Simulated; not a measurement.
# Ru7Cr6, r2SCAN: a self-consistent calculation at fixed positions

Program: an electronic-structure code (development build), plane waves with its own PAW datasets. The cell is a known structure type with other elements put in, at an estimated volume. It was generated, and needn't be a real material.

## Input

Lengths are in Å, energies in eV and positions fractional. Keys for the starting density, mixing and convergence are left out.

```yaml
crystal:
  lattice:
    - [4.64337, 0.0, 0.0]
    - [-2.321685, 4.021283, 0.0]
    - [-2.321685, 1.340428, 8.490543]
  atoms:
    - { symbol: Ru, position: [0.0, 0.0, 0.0] }
    - { symbol: Ru, position: [0.589, 0.90937, 0.77026] }
    - { symbol: Ru, position: [0.09063, 0.90937, 0.77026] }
    - { symbol: Ru, position: [0.09063, 0.411, 0.77026] }
    - { symbol: Ru, position: [0.90937, 0.589, 0.22974] }
    - { symbol: Ru, position: [0.90937, 0.09063, 0.22974] }
    - { symbol: Ru, position: [0.411, 0.09063, 0.22974] }
    - { symbol: Cr, position: [0.16645, 0.83355, 0.49935] }
    - { symbol: Cr, position: [0.83355, 0.16645, 0.50065] }
    - { symbol: Cr, position: [0.34837, 0.65163, 0.04511] }
    - { symbol: Cr, position: [0.65163, 0.34837, 0.95489] }
    - { symbol: Cr, position: [0.45128, 0.54872, 0.35384] }
    - { symbol: Cr, position: [0.54872, 0.45128, 0.64616] }
kpoints:
  mp_grid: { grid: [5, 5, 2], shift: [0.0, 0.0, 0.0] }
magnetization:
  spin_polarized: false
scf:
  occupations: { method: fermi_dirac, width: 0.0245 }
  lower_state_search: "off"
hamiltonian:
  pseudopotentials: { kind: paw }
  xc: r2scan
basis:
  ecutwfc: 500
```

## Result

- Free energy: -61520.0848 eV per cell, -4732.3142 eV per atom (its zero depends on the PAW datasets)
- Energy extrapolated to zero smearing: -61520.0694 eV per cell
- Valence electrons: 196
- k-points at the start of the run: 18
- Spin: not polarised

Electrons near each atom are the smooth valence density's integral over a sphere (radii in Å: Ru 1.40, Cr 1.40). The spheres may overlap, only waves up to 11 Å⁻¹ are summed, and the values aren't ionic charges.

| Atom | Electrons |
|---|---|
| Ru 1 | 16.26 |
| Ru 2 | 16.31 |
| Ru 3 | 16.31 |
| Ru 4 | 16.31 |
| Ru 5 | 16.31 |
| Ru 6 | 16.31 |
| Ru 7 | 16.31 |
| Cr 8 | 13.56 |
| Cr 9 | 13.56 |
| Cr 10 | 13.70 |
| Cr 11 | 13.70 |
| Cr 12 | 13.85 |
| Cr 13 | 13.85 |

Long-wave Fourier components of the smooth valence density, as its integral over the cell times exp(-iG·r), in electrons:

| h k l | d, Å | Re | Im |
|---|---|---|---|
| 0 0 1 | 8.491 | 9.16 | 0.00 |
| 0 0 2 | 4.245 | -23.3 | 0.00 |
| 0 1 0 | 3.972 | 8.94 | 0.00 |
| 1 0 0 | 3.972 | 8.94 | 0.00 |
| 1 -1 -1 | 3.972 | 8.95 | 0.00 |
| 1 0 -1 | 3.835 | 1.32 | 0.00 |
| 1 -1 0 | 3.835 | 1.32 | 0.00 |
| 0 1 1 | 3.835 | 1.32 | 0.00 |
| 0 1 -1 | 3.400 | 5.30 | 0.00 |
| 1 0 1 | 3.400 | 5.30 | 0.00 |
| 1 -1 -2 | 3.400 | 5.30 | 0.00 |
| 1 0 -2 | 3.156 | -1.20 | 0.00 |
| 0 1 2 | 3.156 | -1.20 | 0.00 |
| 1 -1 1 | 3.156 | -1.20 | 0.00 |

This state isn't known to be the ground state.
